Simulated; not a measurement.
# Co2Ni4O8, PBE +U: a self-consistent calculation at fixed positions

Program: an electronic-structure code (development build), plane waves with its own PAW datasets. The cell is a known structure type with other elements put in, at an estimated volume. It was generated, and needn't be a real material.

## Input

Lengths are in Å, energies in eV and positions fractional. Keys for the starting density, mixing and convergence are left out.

```yaml
crystal:
  lattice:
    - [0.0, 3.96973713, 3.96973713]
    - [3.96973713, 0.0, 3.96973713]
    - [3.96973713, 3.96973713, 0.0]
  atoms:
    - { symbol: Co, position: [0.0, 0.0, 0.0] }
    - { symbol: Co, position: [0.25, 0.25, 0.25] }
    - { symbol: Ni, position: [0.625, 0.625, 0.625] }
    - { symbol: Ni, position: [0.125, 0.625, 0.625] }
    - { symbol: Ni, position: [0.625, 0.625, 0.125] }
    - { symbol: Ni, position: [0.625, 0.125, 0.625] }
    - { symbol: O, position: [0.394, 0.394, 0.394] }
    - { symbol: O, position: [0.432, 0.856, 0.856] }
    - { symbol: O, position: [0.394, 0.394, 0.818] }
    - { symbol: O, position: [0.856, 0.432, 0.856] }
    - { symbol: O, position: [0.818, 0.394, 0.394] }
    - { symbol: O, position: [0.856, 0.856, 0.856] }
    - { symbol: O, position: [0.394, 0.818, 0.394] }
    - { symbol: O, position: [0.856, 0.856, 0.432] }
kpoints:
  mp_grid: { grid: [4, 4, 4], shift: [0.0, 0.0, 0.0] }
magnetization:
  spin_polarized: true
scf:
  occupations: { method: gaussian, width: 0.2018 }
hamiltonian:
  pseudopotentials: { kind: paw }
  xc: pbe
  hubbard:
    projectors: all-electron-ortho-atomic
    sites:
      - { species: Co, l: d, u_eff: 4.44 }
      - { species: Ni, l: d, u_eff: 1.56 }
basis:
  ecutwfc: 420
```

## Result

- Free energy: -38134.5552 eV per cell, -2723.8968 eV per atom (its zero depends on the PAW datasets)
- Energy extrapolated to zero smearing: -38134.5134 eV per cell
- Valence electrons: 154
- k-points at the start of the run: 8
- Spin: collinear
- Total spin moment of the cell: about 2.0 μB

Electrons near each atom are the smooth valence density's integral over a sphere (radii in Å: Co 1.39, Ni 1.38, O 0.95). The spheres may overlap, only waves up to 11 Å⁻¹ are summed, and the values aren't ionic charges. The spin moments are the program's own, from other spheres that don't overlap.

| Atom | Electrons | Spin moment, μB |
|---|---|---|
| Co 1 | 16.67 | 2.39 |
| Co 2 | 16.67 | 2.39 |
| Ni 3 | 19.53 | -0.77 |
| Ni 4 | 19.53 | -0.77 |
| Ni 5 | 19.53 | -0.77 |
| Ni 6 | 19.53 | -0.77 |
| O 7 | 5.81 | -0.01 |
| O 8 | 5.81 | -0.01 |
| O 9 | 5.81 | -0.01 |
| O 10 | 5.81 | -0.01 |
| O 11 | 5.81 | -0.01 |
| O 12 | 5.81 | -0.01 |
| O 13 | 5.81 | -0.01 |
| O 14 | 5.81 | -0.01 |

Long-wave Fourier components of the smooth valence density, as its integral over the cell times exp(-iG·r), in electrons:

| h k l | d, Å | Re | Im |
|---|---|---|---|
| 0 1 0 | 4.584 | -12.8 | 12.8 |
| 1 0 0 | 4.584 | -12.8 | 12.8 |
| 1 1 1 | 4.584 | -12.8 | -12.8 |
| 0 0 1 | 4.584 | -12.8 | 12.8 |
| 0 1 -1 | 2.807 | 25.9 | 0.00 |
| 1 0 -1 | 2.807 | 25.9 | 0.00 |
| 1 1 2 | 2.807 | 25.9 | 0.00 |
| 1 2 1 | 2.807 | 25.9 | 0.00 |
| 1 -1 0 | 2.807 | 25.9 | 0.00 |
| 2 1 1 | 2.807 | 25.9 | 0.00 |
| 0 1 2 | 2.394 | 26.5 | 26.5 |
| 0 2 1 | 2.394 | 26.5 | 26.5 |
| 1 0 2 | 2.394 | 26.5 | 26.5 |
| 1 2 2 | 2.394 | 26.5 | -26.5 |

This state isn't known to be the ground state.
